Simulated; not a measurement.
# Pb2Ti2O6, r2SCAN +U: a self-consistent calculation at fixed positions

Program: an electronic-structure code (development build), plane waves with its own PAW datasets. The cell matches entry 2107530 of the Crystallography Open Database, at 1.005 times its volume per atom.

## Input

Lengths are in Å, energies in eV and positions fractional. Keys for the starting density, mixing and convergence are left out.

```yaml
crystal:
  lattice:
    - [3.97065858, 0.0, 0.0]
    - [0.0, 3.97065858, 0.0]
    - [0.0, 0.0, 7.94131715]
  atoms:
    - { symbol: Pb, position: [0.0, 0.0, 0.0] }
    - { symbol: Pb, position: [0.0, 0.0, 0.5] }
    - { symbol: Ti, position: [0.5, 0.5, 0.25] }
    - { symbol: Ti, position: [0.5, 0.5, 0.75] }
    - { symbol: O, position: [0.0, 0.5, 0.25] }
    - { symbol: O, position: [0.0, 0.5, 0.75] }
    - { symbol: O, position: [0.5, 0.0, 0.25] }
    - { symbol: O, position: [0.5, 0.0, 0.75] }
    - { symbol: O, position: [0.5, 0.5, 0.0] }
    - { symbol: O, position: [0.5, 0.5, 0.5] }
kpoints:
  mp_grid: { grid: [5, 5, 3], shift: [0.5, 0.5, 0.5] }
magnetization:
  spin_polarized: true
scf:
  occupations: { method: fermi_dirac }
hamiltonian:
  pseudopotentials: { kind: paw }
  xc: r2scan
  hubbard:
    projectors: all-electron-ortho-atomic
    sites: [{ species: Ti, l: d, u_eff: 6.69 }]
basis:
  ecutwfc: 500
```

## Result

- Free energy: -32260.7620 eV per cell, -3226.0762 eV per atom (its zero depends on the PAW datasets)
- Energy extrapolated to zero smearing: -32260.7620 eV per cell
- Valence electrons: 88
- k-points at the start of the run: 12
- Spin: collinear, with every site's spin moment under 0.01 μB

Electrons near each atom are the smooth valence density's integral over a sphere (radii in Å: Pb 1.40, Ti 1.40, O 0.95). The spheres may overlap, only waves up to 11 Å⁻¹ are summed, and the values aren't ionic charges.

| Atom | Electrons |
|---|---|
| Pb 1 | 11.77 |
| Pb 2 | 11.77 |
| Ti 3 | 11.55 |
| Ti 4 | 11.55 |
| O 5 | 5.76 |
| O 6 | 5.76 |
| O 7 | 5.76 |
| O 8 | 5.76 |
| O 9 | 5.76 |
| O 10 | 5.76 |

Long-wave Fourier components of the smooth valence density, as its integral over the cell times exp(-iG·r), in electrons:

| h k l | d, Å | Re | Im |
|---|---|---|---|
| 0 1 0 | 3.971 | -8.47 | 0.00 |
| 1 0 0 | 3.971 | -8.47 | 0.00 |
| 0 0 2 | 3.971 | -8.47 | 0.00 |
| 1 1 0 | 2.808 | 18.4 | 0.00 |
| 1 -1 0 | 2.808 | 18.4 | 0.00 |
| 0 1 2 | 2.808 | 18.4 | 0.00 |
| 0 1 -2 | 2.808 | 18.4 | 0.00 |
| 1 0 2 | 2.808 | 18.4 | 0.00 |
| 1 0 -2 | 2.808 | 18.4 | 0.00 |
| 1 1 2 | 2.292 | 21.5 | 0.00 |
| 1 1 -2 | 2.292 | 21.5 | 0.00 |
| 1 -1 2 | 2.292 | 21.5 | 0.00 |
| 1 -1 -2 | 2.292 | 21.5 | 0.00 |
| 0 2 0 | 1.985 | 36.0 | 0.00 |

This state isn't known to be the ground state.
